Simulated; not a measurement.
# RbGaH4, Hartree-Fock: a self-consistent calculation at fixed positions

Program: an electronic-structure code (development build), plane waves with its own PAW datasets. The cell is a known structure type with other elements put in, at an estimated volume. It was generated, and needn't be a real material.

## Input

Lengths are in Å, energies in eV and positions fractional. Keys for the starting density, mixing and convergence are left out.

```yaml
crystal:
  lattice:
    - [2.804771, 2.682713, 0.0]
    - [2.804771, -2.682713, 0.0]
    - [0.0, 0.0, -4.085804]
  atoms:
    - { symbol: Rb, position: [0.0, 0.0, 0.0] }
    - { symbol: Ga, position: [0.5, 0.5, 0.5] }
    - { symbol: H, position: [0.501, 0.259, 0.673] }
    - { symbol: H, position: [0.499, 0.741, 0.673] }
    - { symbol: H, position: [0.259, 0.501, 0.327] }
    - { symbol: H, position: [0.741, 0.499, 0.327] }
kpoints:
  mp_grid: { grid: [3, 3, 3], shift: [0, 0, 0] }
magnetization:
  spin_polarized: false
scf:
  occupations: { method: fermi_dirac, width: 0.112 }
hamiltonian:
  pseudopotentials: { kind: paw }
  xc: hf
basis:
  ecutwfc: 420
```

## Result

The hybrid ran on the mesh above. Its free energy and density were then corrected to a 5×5×5 mesh, by adding the change that a PBE run showed between the two meshes.

- Free energy: -7024.1556 eV per cell, -1170.6926 eV per atom (its zero depends on the PAW datasets)
- Valence electrons: 26
- k-points at the start of the run: 8
- Spin: not polarised

Electrons near each atom are the smooth valence density's integral over a sphere (radii in Å: Rb 1.40, Ga 1.40, H 0.66). The spheres may overlap, only waves up to 11 Å⁻¹ are summed, and the values aren't ionic charges.

| Atom | Electrons |
|---|---|
| Rb 1 | 7.52 |
| Ga 2 | 14.56 |
| H 3 | 1.05 |
| H 4 | 1.05 |
| H 5 | 1.05 |
| H 6 | 1.05 |

Long-wave Fourier components of the smooth valence density, as its integral over the cell times exp(-iG·r), in electrons:

| h k l | d, Å | Re | Im |
|---|---|---|---|
| 0 0 1 | 4.086 | -6.51 | 0.00 |
| 0 1 0 | 3.877 | -6.78 | 0.00 |
| 1 0 0 | 3.877 | -6.78 | 0.00 |
| 0 1 1 | 2.812 | 13.4 | 1.40 |
| 0 1 -1 | 2.812 | 13.4 | -1.40 |
| 1 0 1 | 2.812 | 13.4 | -1.40 |
| 1 0 -1 | 2.812 | 13.4 | 1.40 |
| 1 1 0 | 2.805 | 12.8 | 0.00 |
| 1 -1 0 | 2.683 | 12.3 | 0.00 |
| 1 1 1 | 2.312 | -5.06 | 0.00 |
| 1 1 -1 | 2.312 | -5.06 | 0.00 |
| 1 -1 1 | 2.243 | -5.04 | 0.00 |
| 1 -1 -1 | 2.243 | -5.04 | 0.00 |
| 0 0 2 | 2.043 | 7.70 | 0.00 |

This state isn't known to be the ground state.
